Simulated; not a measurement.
# AgBi2, BLYP: a self-consistent calculation at fixed positions

Program: an electronic-structure code (development build), plane waves with its own PAW datasets. The cell is a known structure type with other elements put in, at an estimated volume. It was generated, and needn't be a real material.

## Input

Lengths are in Å, energies in eV and positions fractional. Keys for the starting density, mixing and convergence are left out.

```yaml
crystal:
  lattice:
    - [3.672544, 0.0, 0.0]
    - [-1.836272, 3.180517, 0.0]
    - [-1.836272, 1.060172, 6.169619]
  atoms:
    - { symbol: Ag, position: [0.0, 0.0, 0.0] }
    - { symbol: Bi, position: [0.25, 0.75, 0.75] }
    - { symbol: Bi, position: [0.75, 0.25, 0.25] }
kpoints:
  mp_grid: { grid: [6, 6, 3], shift: [0.0, 0.0, 0.5] }
magnetization:
  spin_polarized: false
scf:
  occupations: { method: cold, width: 0.299 }
  lower_state_search: "off"
hamiltonian:
  pseudopotentials: { kind: paw }
  xc: blyp
basis:
  ecutwfc: 420
```

## Result

- Free energy: -32453.4159 eV per cell, -10817.8053 eV per atom (its zero depends on the PAW datasets)
- Energy extrapolated to zero smearing: -32453.4080 eV per cell
- Valence electrons: 49
- k-points at the start of the run: 34
- Spin: not polarised

Electrons near each atom are the smooth valence density's integral over a sphere (radii in Å: Ag 1.40, Bi 1.40). The spheres may overlap, only waves up to 11 Å⁻¹ are summed, and the values aren't ionic charges.

| Atom | Electrons |
|---|---|
| Ag 1 | 18.67 |
| Bi 2 | 13.03 |
| Bi 3 | 13.03 |

Long-wave Fourier components of the smooth valence density, as its integral over the cell times exp(-iG·r), in electrons:

| h k l | d, Å | Re | Im |
|---|---|---|---|
| 0 0 1 | 6.170 | 17.0 | 0.00 |
| 0 1 0 | 3.135 | 13.0 | 0.00 |
| 1 0 0 | 3.135 | 13.0 | 0.00 |
| 1 -1 -1 | 3.135 | 13.0 | 0.00 |
| 0 0 2 | 3.085 | -3.39 | 0.00 |
| 1 0 -1 | 3.008 | -3.22 | 0.00 |
| 0 1 1 | 3.008 | -3.22 | 0.00 |
| 1 -1 0 | 3.008 | -3.20 | 0.00 |
| 0 1 -1 | 2.621 | 24.7 | 0.00 |
| 1 0 1 | 2.621 | 24.7 | 0.00 |
| 1 -1 -2 | 2.621 | 24.7 | 0.00 |
| 1 0 -2 | 2.412 | 10.4 | 0.00 |
| 1 -1 1 | 2.412 | 10.4 | 0.00 |
| 0 1 2 | 2.412 | 10.4 | 0.00 |

This state isn't known to be the ground state.
